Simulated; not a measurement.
# TiO3Eu, PBE: a self-consistent calculation at fixed positions

Program: an electronic-structure code (development build), plane waves with its own PAW datasets. The cell matches entry 2310755 of the Crystallography Open Database, at 0.994 times its volume per atom.

## Input

Lengths are in Å, energies in eV and positions fractional. Keys for the starting density, mixing and convergence are left out.

```yaml
crystal:
  lattice:
    - [3.896817, 0.0, 0.0]
    - [0.0, 3.896817, 0.0]
    - [0.0, 0.0, 3.896817]
  atoms:
    - { symbol: Ti, position: [0.5, 0.5, 0.5] }
    - { symbol: O, position: [0.5, 0.5, 0.0] }
    - { symbol: O, position: [0.0, 0.5, 0.5] }
    - { symbol: O, position: [0.5, 0.0, 0.5] }
    - { symbol: Eu, position: [0.0, 0.0, 0.0] }
kpoints:
  mp_grid: { grid: [5, 5, 5], shift: [0.0, 0.0, 0.0] }
magnetization:
  spin_polarized: false
scf:
  occupations: { method: fermi_dirac }
  lower_state_search: "off"
hamiltonian:
  pseudopotentials: { kind: paw }
  xc: pbe
basis:
  ecutwfc: 420
```

## Result

- Free energy: -12970.0934 eV per cell, -2594.0187 eV per atom (its zero depends on the PAW datasets)
- Energy extrapolated to zero smearing: -12969.7221 eV per cell
- Valence electrons: 47
- k-points at the start of the run: 10
- Spin: not polarised

Electrons near each atom are the smooth valence density's integral over a sphere (radii in Å: Ti 1.40, O 0.95, Eu 1.40). The spheres may overlap, only waves up to 11 Å⁻¹ are summed, and the values aren't ionic charges.

| Atom | Electrons |
|---|---|
| Ti 1 | 12.20 |
| O 2 | 5.74 |
| O 3 | 5.74 |
| O 4 | 5.74 |
| Eu 5 | 14.69 |

Long-wave Fourier components of the smooth valence density, as its integral over the cell times exp(-iG·r), in electrons:

| h k l | d, Å | Re | Im |
|---|---|---|---|
| 0 0 1 | 3.897 | -1.99 | 0.00 |
| 0 1 0 | 3.897 | -1.99 | 0.00 |
| 1 0 0 | 3.897 | -1.99 | 0.00 |
| 0 1 1 | 2.756 | 11.4 | 0.00 |
| 0 1 -1 | 2.756 | 11.4 | 0.00 |
| 1 0 1 | 2.756 | 11.4 | 0.00 |
| 1 0 -1 | 2.756 | 11.4 | 0.00 |
| 1 1 0 | 2.756 | 11.4 | 0.00 |
| 1 -1 0 | 2.756 | 11.4 | 0.00 |
| 1 1 1 | 2.250 | 12.1 | 0.00 |
| 1 1 -1 | 2.250 | 12.1 | 0.00 |
| 1 -1 1 | 2.250 | 12.1 | 0.00 |
| 1 -1 -1 | 2.250 | 12.1 | 0.00 |
| 0 0 2 | 1.948 | 19.1 | 0.00 |

This state isn't known to be the ground state.
